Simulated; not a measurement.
# Sn3Ce2GaLi2, PBE: a self-consistent calculation at fixed positions

Program: an electronic-structure code (development build), plane waves with its own PAW datasets. The cell is a crystal's, with a point defect. It was generated, and needn't be a real material.

## Input

Lengths are in Å, energies in eV and positions fractional. Keys for the starting density, mixing and convergence are left out.

```yaml
crystal:
  lattice:
    - [4.220566, 0.019556, 0.017536]
    - [2.070537, -8.533155, -0.255361]
    - [-0.017848, -0.132269, -4.350843]
  atoms:
    - { symbol: Sn, position: [0.526662, 0.091172, 0.756083] }
    - { symbol: Sn, position: [0.609896, 0.876323, 0.228016] }
    - { symbol: Ce, position: [0.037171, 0.825881, 0.724173] }
    - { symbol: Ce, position: [0.834818, 0.20482, 0.217417] }
    - { symbol: Sn, position: [0.7572, 0.459282, 0.699104] }
    - { symbol: Ga, position: [0.196304, 0.498907, 0.232002] }
    - { symbol: Li, position: [0.293905, 0.356861, 0.759884] }
    - { symbol: Li, position: [0.697977, 0.642871, 0.185395] }
kpoints:
  mp_grid: { grid: [5, 2, 4], shift: [0.0, 0.5, 0.5] }
magnetization:
  spin_polarized: false
scf:
  occupations: { method: fermi_dirac, width: 0.0119 }
  lower_state_search: "off"
hamiltonian:
  pseudopotentials: { kind: paw }
  xc: pbe
basis:
  ecutwfc: 420
```

## Result

- Free energy: -35415.0000 eV per cell, -4426.8750 eV per atom (its zero depends on the PAW datasets)
- Energy extrapolated to zero smearing: -35414.9974 eV per cell
- Valence electrons: 85
- k-points at the start of the run: 20
- Spin: not polarised

Electrons near each atom are the smooth valence density's integral over a sphere (radii in Å: Sn 1.40, Ce 1.40, Ga 1.40, Li 1.40). The spheres may overlap, only waves up to 11 Å⁻¹ are summed, and the values aren't ionic charges.

| Atom | Electrons |
|---|---|
| Sn 1 | 12.71 |
| Sn 2 | 12.71 |
| Ce 3 | 9.52 |
| Ce 4 | 9.50 |
| Sn 5 | 12.48 |
| Ga 6 | 12.08 |
| Li 7 | 3.79 |
| Li 8 | 3.83 |

Long-wave Fourier components of the smooth valence density, as its integral over the cell times exp(-iG·r), in electrons:

| h k l | d, Å | Re | Im |
|---|---|---|---|
| 0 1 0 | 8.531 | -0.45 | -2.06 |
| 0 0 1 | 4.345 | 1.16 | -0.33 |
| 0 2 0 | 4.265 | 12.8 | 8.24 |
| 1 0 0 | 4.105 | -5.04 | 12.9 |
| 1 1 0 | 4.088 | -10.4 | 9.53 |
| 0 1 1 | 3.971 | 8.39 | 3.42 |
| 0 1 -1 | 3.779 | -3.76 | -3.64 |
| 1 -1 0 | 3.404 | -13.6 | 4.79 |
| 1 2 0 | 3.375 | -6.57 | 0.58 |
| 0 2 1 | 3.141 | 0.44 | 0.14 |
| 1 0 -1 | 3.018 | 2.73 | 1.14 |
| 1 1 1 | 2.988 | 0.18 | 7.44 |
| 1 1 -1 | 2.967 | -4.75 | -2.83 |
| 0 2 -1 | 2.955 | -3.92 | -4.13 |

This state isn't known to be the ground state.
